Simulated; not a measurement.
# In4Pd2Lu2, PBE: a self-consistent calculation at fixed positions

Program: an electronic-structure code (development build), plane waves with its own PAW datasets. The cell is a known structure type with other elements put in, then strained and with its atoms displaced. It was generated, and needn't be a real material.

## Input

Lengths are in Å, energies in eV and positions fractional. Keys for the starting density, mixing and convergence are left out.

```yaml
crystal:
  lattice:
    - [4.566762, -0.063078, -0.121356]
    - [2.357662, -5.126292, -0.146974]
    - [0.202023, -0.121992, -7.462744]
  atoms:
    - { symbol: In, position: [0.369596, 0.269442, 0.941842] }
    - { symbol: In, position: [0.617967, 0.728677, 0.448554] }
    - { symbol: In, position: [0.629497, 0.731656, 0.055768] }
    - { symbol: In, position: [0.372451, 0.255031, 0.544355] }
    - { symbol: Pd, position: [0.775136, 0.441059, 0.755352] }
    - { symbol: Pd, position: [0.205784, 0.573251, 0.249818] }
    - { symbol: Lu, position: [0.060533, 0.856029, 0.754972] }
    - { symbol: Lu, position: [0.909142, 0.154979, 0.245605] }
kpoints:
  mp_grid: { grid: [5, 4, 3], shift: [0.5, 0.5, 0.5] }
magnetization:
  spin_polarized: false
scf:
  occupations: { method: fermi_dirac, width: 0.0633 }
  lower_state_search: "off"
hamiltonian:
  pseudopotentials: { kind: paw }
  xc: pbe
basis:
  ecutwfc: 420
```

## Result

- Free energy: -65806.3192 eV per cell, -8225.7899 eV per atom (its zero depends on the PAW datasets)
- Energy extrapolated to zero smearing: -65806.2993 eV per cell
- Valence electrons: 138
- k-points at the start of the run: 30
- Spin: not polarised

Electrons near each atom are the smooth valence density's integral over a sphere (radii in Å: In 1.40, Pd 1.40, Lu 1.40). The spheres may overlap, only waves up to 11 Å⁻¹ are summed, and the values aren't ionic charges.

| Atom | Electrons |
|---|---|
| In 1 | 11.60 |
| In 2 | 11.60 |
| In 3 | 11.61 |
| In 4 | 11.58 |
| Pd 5 | 17.38 |
| Pd 6 | 17.38 |
| Lu 7 | 22.75 |
| Lu 8 | 22.77 |

Long-wave Fourier components of the smooth valence density, as its integral over the cell times exp(-iG·r), in electrons:

| h k l | d, Å | Re | Im |
|---|---|---|---|
| 0 0 1 | 7.452 | 1.52 | -0.35 |
| 0 1 0 | 5.091 | -7.10 | 0.31 |
| 0 1 1 | 4.268 | -8.90 | 1.03 |
| 1 1 0 | 4.205 | 17.0 | 1.28 |
| 0 1 -1 | 4.142 | 8.13 | -0.76 |
| 1 0 0 | 4.121 | 14.8 | 3.30 |
| 1 1 1 | 3.763 | 1.74 | -0.40 |
| 0 0 2 | 3.726 | -36.9 | 1.88 |
| 1 0 1 | 3.660 | 1.17 | 1.33 |
| 1 1 -1 | 3.568 | 0.60 | 1.22 |
| 1 0 -1 | 3.554 | 2.42 | 0.54 |
| 0 1 2 | 3.054 | -1.11 | -1.69 |
| 0 1 -2 | 2.962 | -1.24 | 0.57 |
| 1 1 2 | 2.879 | -50.0 | -2.05 |

This state isn't known to be the ground state.
